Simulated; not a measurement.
# Cl8PdSb2Rb2, PBEsol: a self-consistent calculation at fixed positions

Program: an electronic-structure code (development build), plane waves with its own PAW datasets. The cell is a known structure type with other elements put in, at an estimated volume. It was generated, and needn't be a real material.

## Input

Lengths are in Å, energies in eV and positions fractional. Keys for the starting density, mixing and convergence are left out.

```yaml
crystal:
  lattice:
    - [5.660066, 3.389258, 0.0]
    - [5.660066, -3.389258, 0.0]
    - [3.266066, 0.0, -9.22308]
  atoms:
    - { symbol: Cl, position: [0.9144, 0.9144, 0.695] }
    - { symbol: Cl, position: [0.0856, 0.0856, 0.305] }
    - { symbol: Pd, position: [0.0, 0.0, 0.0] }
    - { symbol: Cl, position: [0.3484, 0.3484, 0.4979] }
    - { symbol: Cl, position: [0.6516, 0.6516, 0.5021] }
    - { symbol: Cl, position: [0.8968, 0.373, 0.8663] }
    - { symbol: Cl, position: [0.627, 0.1032, 0.1337] }
    - { symbol: Cl, position: [0.1032, 0.627, 0.1337] }
    - { symbol: Cl, position: [0.373, 0.8968, 0.8663] }
    - { symbol: Sb, position: [0.1321, 0.1321, 0.6074] }
    - { symbol: Sb, position: [0.8679, 0.8679, 0.3926] }
    - { symbol: Rb, position: [0.3973, 0.3973, 0.8335] }
    - { symbol: Rb, position: [0.6027, 0.6027, 0.1665] }
kpoints:
  mp_grid: { grid: [3, 3, 2], shift: [0.0, 0.0, 0.5] }
magnetization:
  spin_polarized: false
scf:
  occupations: { method: fermi_dirac, width: 0.0323 }
  lower_state_search: "off"
hamiltonian:
  pseudopotentials: { kind: paw }
  xc: pbesol
basis:
  ecutwfc: 420
```

## Result

- Free energy: -34653.4737 eV per cell, -2665.6518 eV per atom (its zero depends on the PAW datasets)
- Energy extrapolated to zero smearing: -34653.4509 eV per cell
- Valence electrons: 122
- k-points at the start of the run: 6
- Spin: not polarised

Electrons near each atom are the smooth valence density's integral over a sphere (radii in Å: Cl 1.28, Pd 1.40, Sb 1.40, Rb 1.40). The spheres may overlap, only waves up to 11 Å⁻¹ are summed, and the values aren't ionic charges.

| Atom | Electrons |
|---|---|
| Cl 1 | 6.26 |
| Cl 2 | 6.26 |
| Pd 3 | 17.48 |
| Cl 4 | 6.24 |
| Cl 5 | 6.24 |
| Cl 6 | 6.23 |
| Cl 7 | 6.23 |
| Cl 8 | 6.23 |
| Cl 9 | 6.23 |
| Sb 10 | 13.03 |
| Sb 11 | 13.03 |
| Rb 12 | 7.45 |
| Rb 13 | 7.45 |

Long-wave Fourier components of the smooth valence density, as its integral over the cell times exp(-iG·r), in electrons:

| h k l | d, Å | Re | Im |
|---|---|---|---|
| 0 0 1 | 9.223 | 3.40 | 0.00 |
| 0 1 0 | 5.722 | 25.8 | 0.00 |
| 1 0 0 | 5.722 | 25.8 | 0.00 |
| 1 1 1 | 5.479 | 30.8 | 0.00 |
| 1 1 0 | 5.335 | 15.8 | 0.00 |
| 0 1 1 | 5.306 | 14.8 | 0.00 |
| 1 0 1 | 5.306 | 14.8 | 0.00 |
| 0 0 2 | 4.612 | 13.7 | 0.00 |
| 0 1 -1 | 4.514 | -11.1 | 0.00 |
| 1 0 -1 | 4.514 | -11.1 | 0.00 |
| 1 1 2 | 4.263 | -0.70 | 0.00 |
| 1 1 -1 | 4.067 | 6.65 | 0.00 |
| 0 1 2 | 3.953 | 4.32 | 0.00 |
| 1 0 2 | 3.953 | 4.32 | 0.00 |

This state isn't known to be the ground state.
